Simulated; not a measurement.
# Te9Hf2, PBE: a self-consistent calculation at fixed positions

Program: an electronic-structure code (development build), plane waves with its own PAW datasets. The cell is a crystal's, with a point defect. It was generated, and needn't be a real material.

## Input

Lengths are in Å, energies in eV and positions fractional. Keys for the starting density, mixing and convergence are left out.

```yaml
crystal:
  lattice:
    - [3.95641, -0.041527, -0.06323]
    - [2.053917, -7.343394, -0.013522]
    - [0.218441, 0.034283, -14.102672]
  atoms:
    - { symbol: Te, position: [0.639275, 0.691921, 0.748154] }
    - { symbol: Te, position: [0.440946, 0.300673, 0.24905] }
    - { symbol: Te, position: [0.195047, 0.607519, 0.543592] }
    - { symbol: Te, position: [0.757793, 0.439436, 0.444768] }
    - { symbol: Te, position: [0.247872, 0.575874, 0.909009] }
    - { symbol: Hf, position: [0.375691, 0.353388, 0.708269] }
    - { symbol: Hf, position: [0.677753, 0.604153, 0.229473] }
    - { symbol: Te, position: [0.000626, 0.11916, 0.857336] }
    - { symbol: Te, position: [0.053677, 0.892686, 0.356844] }
    - { symbol: Te, position: [0.084959, 0.88318, 0.148852] }
    - { symbol: Te, position: [0.974522, 0.146081, 0.661716] }
kpoints:
  mp_grid: { grid: [5, 3, 2], shift: [0.0, 0.5, 0.0] }
magnetization:
  spin_polarized: false
scf:
  occupations: { method: fermi_dirac }
  lower_state_search: "off"
hamiltonian:
  pseudopotentials: { kind: paw }
  xc: pbe
basis:
  ecutwfc: 420
```

## Result

- Free energy: -94262.3884 eV per cell, -8569.3080 eV per atom (its zero depends on the PAW datasets)
- Energy extrapolated to zero smearing: -94262.2901 eV per cell
- Valence electrons: 196
- k-points at the start of the run: 16
- Spin: not polarised

Electrons near each atom are the smooth valence density's integral over a sphere (radii in Å: Te 1.40, Hf 1.40). The spheres may overlap, only waves up to 11 Å⁻¹ are summed, and the values aren't ionic charges.

| Atom | Electrons |
|---|---|
| Te 1 | 13.99 |
| Te 2 | 14.10 |
| Te 3 | 14.15 |
| Te 4 | 14.11 |
| Te 5 | 13.92 |
| Hf 6 | 24.02 |
| Hf 7 | 23.68 |
| Te 8 | 13.99 |
| Te 9 | 13.96 |
| Te 10 | 14.03 |
| Te 11 | 14.38 |

Long-wave Fourier components of the smooth valence density, as its integral over the cell times exp(-iG·r), in electrons:

| h k l | d, Å | Re | Im |
|---|---|---|---|
| 0 0 1 | 14.097 | -18.8 | 7.33 |
| 0 1 0 | 7.321 | -39.2 | 2.86 |
| 0 0 2 | 7.049 | -60.1 | -2.21 |
| 0 1 -1 | 6.512 | -14.6 | 11.2 |
| 0 1 1 | 6.483 | 44.2 | 5.42 |
| 0 1 -2 | 5.092 | 7.49 | 9.03 |
| 0 1 2 | 5.064 | 0.21 | 11.5 |
| 0 0 3 | 4.699 | -8.49 | 12.7 |
| 0 1 -3 | 3.964 | 14.7 | -6.09 |
| 0 1 3 | 3.945 | 4.23 | -37.1 |
| 1 1 0 | 3.838 | 37.7 | 2.41 |
| 1 0 0 | 3.798 | 6.32 | -9.91 |
| 1 1 1 | 3.731 | -13.4 | -5.63 |
| 1 0 1 | 3.696 | 20.6 | -4.53 |

This state isn't known to be the ground state.
